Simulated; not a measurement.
# Ba4Cd4Sb6, a composed functional: a self-consistent calculation at fixed positions

Program: an electronic-structure code (development build), plane waves with its own PAW datasets. The cell is a slab in vacuum. It was generated, and needn't be a real material.

## Input

Lengths are in Å, energies in eV and positions fractional. Keys for the starting density, mixing and convergence are left out.

```yaml
crystal:
  lattice:
    - [11.312148, 0.0, 0.0]
    - [-2.639094, -11.424198, 0.0]
    - [0.0, 0.0, 19.86209065]
  atoms:
    - { symbol: Ba, position: [0.371406, 0.700912, 0.51944353] }
    - { symbol: Ba, position: [0.683169, 0.051505, 0.46863461] }
    - { symbol: Ba, position: [0.977713, 0.592048, 0.52425377] }
    - { symbol: Ba, position: [0.051565, 0.175331, 0.48758411] }
    - { symbol: Cd, position: [0.71639, 0.686312, 0.46170826] }
    - { symbol: Cd, position: [0.330448, 0.052679, 0.52825462] }
    - { symbol: Cd, position: [0.675444, 0.375146, 0.48115837] }
    - { symbol: Cd, position: [0.353887, 0.369474, 0.52994998] }
    - { symbol: Sb, position: [0.890005, 0.8794, 0.52918835] }
    - { symbol: Sb, position: [0.149657, 0.877488, 0.47737901] }
    - { symbol: Sb, position: [0.217384, 0.475856, 0.43770233] }
    - { symbol: Sb, position: [0.827335, 0.288903, 0.56763571] }
    - { symbol: Sb, position: [0.449081, 0.202492, 0.42795092] }
    - { symbol: Sb, position: [0.593305, 0.577475, 0.57204908] }
kpoints:
  mp_grid: { grid: [2, 2, 1], shift: [0.5, 0.5, 0.0] }
magnetization:
  spin_polarized: false
scf:
  occupations: { method: gaussian, width: 0.1902 }
  lower_state_search: "off"
hamiltonian:
  pseudopotentials: { kind: paw }
  xc: { exchange: { slater: 0.11, rpbe: 0.89 }, correlation: pbe }
efield:
  axis: 3
  dipole_correction: true
basis:
  ecutwfc: 420
```

## Result

- Free energy: -95510.1262 eV per cell, -6822.1519 eV per atom (its zero depends on the PAW datasets)
- Energy extrapolated to zero smearing: -95510.0833 eV per cell
- Valence electrons: 210
- k-points at the start of the run: 2
- Spin: not polarised

Electrons near each atom are the smooth valence density's integral over a sphere (radii in Å: Ba 1.40, Cd 1.40, Sb 1.40). The spheres may overlap, only waves up to 11 Å⁻¹ are summed, and the values aren't ionic charges.

| Atom | Electrons |
|---|---|
| Ba 1 | 7.37 |
| Ba 2 | 7.33 |
| Ba 3 | 7.32 |
| Ba 4 | 7.32 |
| Cd 5 | 18.67 |
| Cd 6 | 18.70 |
| Cd 7 | 18.63 |
| Cd 8 | 18.60 |
| Sb 9 | 13.00 |
| Sb 10 | 13.04 |
| Sb 11 | 13.06 |
| Sb 12 | 13.07 |
| Sb 13 | 13.01 |
| Sb 14 | 13.02 |

Long-wave Fourier components of the smooth valence density, as its integral over the cell times exp(-iG·r), in electrons:

| h k l | d, Å | Re | Im |
|---|---|---|---|
| 0 0 1 | 19.862 | -199 | 1.23 |
| 0 1 0 | 11.424 | -19.5 | -17.1 |
| 1 0 0 | 11.022 | -22.7 | 3.56 |
| 0 0 2 | 9.931 | 169 | -2.16 |
| 0 1 1 | 9.903 | 16.3 | 13.2 |
| 0 1 -1 | 9.903 | 18.0 | 17.3 |
| 1 0 1 | 9.637 | 15.2 | -0.88 |
| 1 0 -1 | 9.637 | 26.0 | -4.82 |
| 1 -1 0 | 9.010 | 30.2 | -37.4 |
| 1 -1 1 | 8.205 | -30.8 | 38.3 |
| 1 -1 -1 | 8.205 | -27.1 | 34.5 |
| 0 1 2 | 7.495 | -10.1 | -7.36 |
| 0 1 -2 | 7.495 | -11.6 | -13.1 |
| 1 0 2 | 7.378 | -7.20 | -2.26 |

This state isn't known to be the ground state.
